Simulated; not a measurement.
# F6KCs2Cu, a composed functional: a self-consistent calculation at fixed positions

Program: an electronic-structure code (development build), plane waves with its own PAW datasets. The cell is a known structure type with other elements put in, then strained and with its atoms displaced. It was generated, and needn't be a real material.

## Input

Lengths are in Å, energies in eV and positions fractional. Keys for the starting density, mixing and convergence are left out.

```yaml
crystal:
  lattice:
    - [0.035976, 4.518974, 4.601032]
    - [4.646991, -0.044318, 4.681326]
    - [4.614032, 4.566309, -0.011359]
  atoms:
    - { symbol: F, position: [0.779029, 0.225147, 0.22576] }
    - { symbol: F, position: [0.228155, 0.761614, 0.238692] }
    - { symbol: F, position: [0.217047, 0.772623, 0.767697] }
    - { symbol: F, position: [0.761291, 0.223974, 0.783243] }
    - { symbol: F, position: [0.212163, 0.243075, 0.763863] }
    - { symbol: F, position: [0.766628, 0.785302, 0.222275] }
    - { symbol: K, position: [0.494207, 0.49511, 0.49538] }
    - { symbol: Cs, position: [0.250737, 0.261468, 0.232343] }
    - { symbol: Cs, position: [0.747352, 0.750885, 0.740186] }
    - { symbol: Cu, position: [0.982544, 0.02923, 0.990618] }
kpoints:
  mp_grid: { grid: [4, 4, 4], shift: [0.0, 0.5, 0.5] }
magnetization:
  spin_polarized: false
scf:
  occupations: { method: gaussian, width: 0.0481 }
  lower_state_search: "off"
hamiltonian:
  pseudopotentials: { kind: paw }
  xc: { exchange: { rpbe: 0.25, rpw86: 0.75 }, correlation: lyp }
basis:
  ecutwfc: 420
```

## Result

- Free energy: -24517.7992 eV per cell, -2451.7799 eV per atom (its zero depends on the PAW datasets)
- Energy extrapolated to zero smearing: -24517.7857 eV per cell
- Valence electrons: 88
- k-points at the start of the run: 32
- Spin: not polarised

Electrons near each atom are the smooth valence density's integral over a sphere (radii in Å: F 0.96, K 1.40, Cs 1.40, Cu 1.40). The spheres may overlap, only waves up to 11 Å⁻¹ are summed, and the values aren't ionic charges.

| Atom | Electrons |
|---|---|
| F 1 | 6.64 |
| F 2 | 6.61 |
| F 3 | 6.60 |
| F 4 | 6.64 |
| F 5 | 6.63 |
| F 6 | 6.61 |
| K 7 | 7.91 |
| Cs 8 | 6.66 |
| Cs 9 | 6.66 |
| Cu 10 | 18.30 |

Long-wave Fourier components of the smooth valence density, as its integral over the cell times exp(-iG·r), in electrons:

| h k l | d, Å | Re | Im |
|---|---|---|---|
| 0 1 0 | 5.381 | 14.3 | -3.30 |
| 0 0 1 | 5.330 | 15.3 | 0.78 |
| 1 1 1 | 5.312 | 15.1 | -0.81 |
| 1 0 0 | 5.258 | 15.7 | 1.77 |
| 1 1 0 | 4.646 | 25.6 | 1.13 |
| 0 1 1 | 4.612 | 25.5 | -3.37 |
| 1 0 1 | 4.564 | 25.2 | 4.47 |
| 1 2 1 | 3.298 | 16.4 | -1.27 |
| 0 1 -1 | 3.289 | 16.2 | -4.38 |
| 1 0 -1 | 3.249 | 16.6 | 1.24 |
| 1 1 2 | 3.246 | 16.2 | 3.00 |
| 1 -1 0 | 3.243 | 15.7 | 6.45 |
| 2 1 1 | 3.224 | 16.3 | 1.68 |
| 1 2 0 | 2.822 | 7.08 | -3.34 |

This state isn't known to be the ground state.
